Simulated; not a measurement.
# Pb2Ge2Cl, r2SCAN: a self-consistent calculation at fixed positions

Program: an electronic-structure code (development build), plane waves with its own PAW datasets. The cell is a known structure type with other elements put in, then strained and with its atoms displaced. It was generated, and needn't be a real material.

## Input

Lengths are in Å, energies in eV and positions fractional. Keys for the starting density, mixing and convergence are left out.

```yaml
crystal:
  lattice:
    - [0.001193, 4.11066, -0.007628]
    - [4.107066, 0.001193, 0.004541]
    - [2.04658, 2.068608, -6.830282]
  atoms:
    - { symbol: Pb, position: [0.151099, 0.124401, 0.724214] }
    - { symbol: Pb, position: [0.877958, 0.797274, 0.297381] }
    - { symbol: Ge, position: [0.698903, 0.248437, 0.49446] }
    - { symbol: Ge, position: [0.227006, 0.756213, 0.537309] }
    - { symbol: Cl, position: [0.573944, 0.524492, 0.966645] }
kpoints:
  mp_grid: { grid: [5, 5, 3], shift: [0.5, 0.0, 0.5] }
magnetization:
  spin_polarized: false
scf:
  occupations: { method: cold, width: 0.1608 }
  lower_state_search: "off"
hamiltonian:
  pseudopotentials: { kind: paw }
  xc: r2scan
basis:
  ecutwfc: 500
```

## Result

- Free energy: -33526.2651 eV per cell, -6705.2530 eV per atom (its zero depends on the PAW datasets)
- Energy extrapolated to zero smearing: -33526.2646 eV per cell
- Valence electrons: 63
- k-points at the start of the run: 38
- Spin: not polarised

Electrons near each atom are the smooth valence density's integral over a sphere (radii in Å: Pb 1.40, Ge 1.40, Cl 1.28). The spheres may overlap, only waves up to 11 Å⁻¹ are summed, and the values aren't ionic charges.

| Atom | Electrons |
|---|---|
| Pb 1 | 12.40 |
| Pb 2 | 12.34 |
| Ge 3 | 13.48 |
| Ge 4 | 13.43 |
| Cl 5 | 6.16 |

Long-wave Fourier components of the smooth valence density, as its integral over the cell times exp(-iG·r), in electrons:

| h k l | d, Å | Re | Im |
|---|---|---|---|
| 0 0 1 | 6.829 | -24.6 | 4.18 |
| 1 0 1 | 3.940 | 11.1 | 0.08 |
| 0 1 0 | 3.936 | 5.24 | 3.07 |
| 1 0 0 | 3.932 | 6.11 | 0.60 |
| 0 1 1 | 3.931 | 5.00 | 2.48 |
| 0 0 2 | 3.414 | 8.43 | -0.24 |
| 1 0 2 | 3.057 | -24.2 | 3.11 |
| 0 1 -1 | 3.053 | -15.0 | -2.98 |
| 0 1 2 | 3.046 | -10.7 | -3.59 |
| 1 0 -1 | 3.045 | -17.2 | 2.30 |
| 1 1 1 | 2.906 | -0.92 | -2.27 |
| 1 -1 0 | 2.905 | -1.78 | -10.4 |
| 1 -1 1 | 2.677 | 15.7 | 4.38 |
| 1 1 2 | 2.675 | 17.7 | -0.32 |

This state isn't known to be the ground state.
